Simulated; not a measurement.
# Cr2O4H2, RPBE: a self-consistent calculation at fixed positions

Program: an electronic-structure code (development build), plane waves with its own PAW datasets. The cell is a known structure type with other elements put in, at an estimated volume. It was generated, and needn't be a real material.

## Input

Lengths are in Å, energies in eV and positions fractional. Keys for the starting density, mixing and convergence are left out.

```yaml
crystal:
  lattice:
    - [1.44750767, 2.50715515, 0.0]
    - [-1.44750767, 2.50715515, 0.0]
    - [0.0, 0.0, 8.92841195]
  atoms:
    - { symbol: Cr, position: [0.0, 0.0, 0.0], spin: 3, spin_axis: [0.0, 0.0, 1.0] }
    - { symbol: Cr, position: [0.0, 0.0, 0.5], spin: -3, spin_axis: [0.0, 0.0, 1.0] }
    - { symbol: O, position: [0.33333, 0.33334, 0.1077] }
    - { symbol: O, position: [0.66666, 0.66667, 0.6077] }
    - { symbol: O, position: [0.33333, 0.33334, 0.3923] }
    - { symbol: O, position: [0.66667, 0.66667, 0.8923] }
    - { symbol: H, position: [0.33333, 0.33334, 0.25] }
    - { symbol: H, position: [0.66666, 0.66667, 0.75] }
kpoints:
  mp_grid: { grid: [7, 7, 2], shift: [0.0, 0.0, 0.0] }
magnetization:
  noncollinear: true
  spin_orbit: false
scf:
  occupations: { method: cold, width: 0.1776 }
hamiltonian:
  pseudopotentials: { kind: paw }
  xc: rpbe
basis:
  ecutwfc: 420
```

## Result

- Free energy: -9075.3007 eV per cell, -1134.4126 eV per atom (its zero depends on the PAW datasets)
- Energy extrapolated to zero smearing: -9075.3007 eV per cell
- Valence electrons: 54
- k-points at the start of the run: 16
- Spin: spinor wavefunctions
- Total spin moment of the cell: about (0.0, 0.0, 0.0) μB

Electrons near each atom are the smooth valence density's integral over a sphere (radii in Å: Cr 1.40, O 0.95, H 0.66). The spheres may overlap, only waves up to 11 Å⁻¹ are summed, and the values aren't ionic charges. The spin moments are the program's own, under a smooth weight round each atom that overlaps its neighbours', so an atom can show some of a neighbour's spin and they needn't add up to the total.

| Atom | Electrons | Spin moment (x, y, z), μB |
|---|---|---|
| Cr 1 | 14.69 | 0.00, 0.00, 2.58 |
| Cr 2 | 14.69 | 0.00, 0.00, -2.58 |
| O 3 | 5.86 | 0.00, 0.00, 0.47 |
| O 4 | 5.86 | 0.00, 0.00, -0.47 |
| O 5 | 5.86 | 0.00, 0.00, -0.47 |
| O 6 | 5.86 | 0.00, 0.00, 0.47 |
| H 7 | 0.72 | 0.00, 0.00, 0.00 |
| H 8 | 0.72 | 0.00, 0.00, 0.00 |

Long-wave Fourier components of the smooth valence density, as the integral over the cell of the density times exp(-iG·r), in electrons:

| h k l | d, Å | Re | Im |
|---|---|---|---|
| 0 0 2 | 4.464 | 25.8 | 0.00 |
| 0 1 0 | 2.507 | 8.15 | 0.00 |
| 1 0 0 | 2.507 | 8.15 | 0.00 |
| 1 1 0 | 2.507 | 8.15 | 0.00 |
| 0 1 1 | 2.414 | -8.94 | 0.00 |
| 0 1 -1 | 2.414 | 8.94 | 0.00 |
| 1 0 1 | 2.414 | -8.94 | 0.00 |
| 1 0 -1 | 2.414 | 8.94 | 0.00 |
| 1 1 1 | 2.414 | 8.94 | 0.00 |
| 1 1 -1 | 2.414 | -8.94 | 0.00 |
| 0 0 4 | 2.232 | 2.89 | 0.00 |
| 0 1 2 | 2.186 | 13.5 | 0.00 |
| 0 1 -2 | 2.186 | 13.5 | 0.00 |
| 1 0 2 | 2.186 | 13.5 | 0.00 |

This state isn't known to be the ground state.
